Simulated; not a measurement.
# Sc2P2Li2, a composed functional: a self-consistent calculation at fixed positions

Program: an electronic-structure code (development build), plane waves with its own PAW datasets. The cell is a known structure type with other elements put in, at an estimated volume. It was generated, and needn't be a real material.

## Input

Lengths are in Å, energies in eV and positions fractional. Keys for the starting density, mixing and convergence are left out.

```yaml
crystal:
  lattice:
    - [4.306464, 0.0, 0.0]
    - [0.0, 4.306464, 0.0]
    - [0.0, 0.0, 6.207019]
  atoms:
    - { symbol: Sc, position: [0.0, 0.0, 0.0] }
    - { symbol: Sc, position: [0.5, 0.5, 0.0] }
    - { symbol: P, position: [0.0, 0.5, 0.7638] }
    - { symbol: P, position: [0.5, 0.0, 0.2362] }
    - { symbol: Li, position: [0.0, 0.0, 0.5] }
    - { symbol: Li, position: [0.5, 0.5, 0.5] }
kpoints:
  mp_grid: { grid: [3, 3, 2], shift: [0, 0, 0] }
magnetization:
  spin_polarized: false
scf:
  occupations: { method: fermi_dirac }
hamiltonian:
  pseudopotentials: { kind: paw }
  xc:
    exchange: pbe
    correlation: pbe
    exx: { coeff: 0.444, omega: 0.117 }
basis:
  ecutwfc: 420
```

## Result

The hybrid ran on the mesh above. Its free energy and density were then corrected to a 4×4×3 mesh, by adding the change that a PBE run showed between the two meshes.

- Free energy: -6200.7142 eV per cell, -1033.4524 eV per atom (its zero depends on the PAW datasets)
- Valence electrons: 38
- k-points at the start of the run: 6
- Spin: not polarised

Electrons near each atom are the smooth valence density's integral over a sphere (radii in Å: Sc 1.40, P 1.39, Li 1.40). The spheres may overlap, only waves up to 11 Å⁻¹ are summed, and the values aren't ionic charges.

| Atom | Electrons |
|---|---|
| Sc 1 | 9.64 |
| Sc 2 | 9.64 |
| P 3 | 4.70 |
| P 4 | 4.70 |
| Li 5 | 2.61 |
| Li 6 | 2.61 |

Long-wave Fourier components of the smooth valence density, as its integral over the cell times exp(-iG·r), in electrons:

| h k l | d, Å | Re | Im |
|---|---|---|---|
| 0 0 1 | 6.207 | 14.4 | 0.00 |
| 0 1 1 | 3.538 | 0.00 | -4.97 |
| 0 1 -1 | 3.538 | 0.00 | 4.97 |
| 1 0 1 | 3.538 | 0.00 | 4.97 |
| 1 0 -1 | 3.538 | 0.00 | -4.97 |
| 0 0 2 | 3.103 | 12.8 | 0.00 |
| 1 1 0 | 3.045 | 12.4 | 0.00 |
| 1 -1 0 | 3.045 | 12.4 | 0.00 |
| 1 1 1 | 2.734 | 7.71 | 0.00 |
| 1 1 -1 | 2.734 | 7.71 | 0.00 |
| 1 -1 1 | 2.734 | 7.71 | 0.00 |
| 1 -1 -1 | 2.734 | 7.71 | 0.00 |
| 0 1 2 | 2.518 | 0.00 | -0.59 |
| 0 1 -2 | 2.518 | 0.00 | 0.59 |

This state isn't known to be the ground state.
